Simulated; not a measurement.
# Mn2Li4O6, a composed functional: a self-consistent calculation at fixed positions

Program: an electronic-structure code (development build), plane waves with its own PAW datasets. The cell matches entry 1008373 of the Crystallography Open Database, at 1.033 times its volume per atom.

## Input

Lengths are in Å, energies in eV and positions fractional. Keys for the starting density, mixing and convergence are left out.

```yaml
crystal:
  lattice:
    - [2.49537137, 4.31243843, 0.0]
    - [2.49537137, -4.31243843, 0.0]
    - [1.69398162, 0.0, -4.79428721]
  atoms:
    - { symbol: Mn, position: [0.16708, 0.83292, 0.0] }
    - { symbol: Mn, position: [0.83292, 0.16708, 0.0] }
    - { symbol: Li, position: [0.5, 0.5, 0.0] }
    - { symbol: Li, position: [0.0, 0.0, 0.5] }
    - { symbol: Li, position: [0.6606, 0.3394, 0.5] }
    - { symbol: Li, position: [0.3394, 0.6606, 0.5] }
    - { symbol: O, position: [0.2189, 0.2189, 0.7727] }
    - { symbol: O, position: [0.7811, 0.7811, 0.2273] }
    - { symbol: O, position: [0.57519, 0.93281, 0.7767] }
    - { symbol: O, position: [0.06719, 0.42481, 0.2233] }
    - { symbol: O, position: [0.42481, 0.06719, 0.2233] }
    - { symbol: O, position: [0.93281, 0.57519, 0.7767] }
kpoints:
  mp_grid: { grid: [4, 4, 4], shift: [0.5, 0.5, 0.0] }
magnetization:
  spin_polarized: false
scf:
  occupations: { method: fermi_dirac }
  lower_state_search: "off"
hamiltonian:
  pseudopotentials: { kind: paw }
  xc:
    exchange: { pbe: { weight: 1.0, kappa: 0.857, mu: 0.1549 } }
    correlation: pbe
basis:
  ecutwfc: 420
```

## Result

- Free energy: -11946.8405 eV per cell, -995.5700 eV per atom (its zero depends on the PAW datasets)
- Energy extrapolated to zero smearing: -11946.6491 eV per cell
- Valence electrons: 78
- k-points at the start of the run: 22
- Spin: not polarised

Electrons near each atom are the smooth valence density's integral over a sphere (radii in Å: Mn 1.40, Li 1.40, O 0.95). The spheres may overlap, only waves up to 11 Å⁻¹ are summed, and the values aren't ionic charges.

| Atom | Electrons |
|---|---|
| Mn 1 | 15.72 |
| Mn 2 | 15.72 |
| Li 3 | 3.56 |
| Li 4 | 3.35 |
| Li 5 | 3.32 |
| Li 6 | 3.32 |
| O 7 | 5.67 |
| O 8 | 5.67 |
| O 9 | 5.67 |
| O 10 | 5.67 |
| O 11 | 5.67 |
| O 12 | 5.67 |

Long-wave Fourier components of the smooth valence density, as its integral over the cell times exp(-iG·r), in electrons:

| h k l | d, Å | Re | Im |
|---|---|---|---|
| 0 0 1 | 4.794 | 25.6 | 0.00 |
| 1 -1 0 | 4.312 | -12.3 | 0.00 |
| 0 1 0 | 4.131 | 11.8 | 0.00 |
| 1 0 0 | 4.131 | 11.8 | 0.00 |
| 0 1 1 | 3.712 | 10.9 | 0.00 |
| 1 0 1 | 3.712 | 10.9 | 0.00 |
| 1 -1 1 | 3.206 | -9.63 | 0.00 |
| 1 -1 -1 | 3.206 | -9.63 | 0.00 |
| 0 1 -1 | 2.756 | 7.19 | 0.00 |
| 1 0 -1 | 2.756 | 7.19 | 0.00 |
| 1 1 1 | 2.461 | 13.1 | 0.00 |
| 1 -2 0 | 2.453 | -13.4 | 0.00 |
| 2 -1 0 | 2.453 | -13.4 | 0.00 |
| 0 1 2 | 2.400 | 5.32 | 0.00 |

This state isn't known to be the ground state.
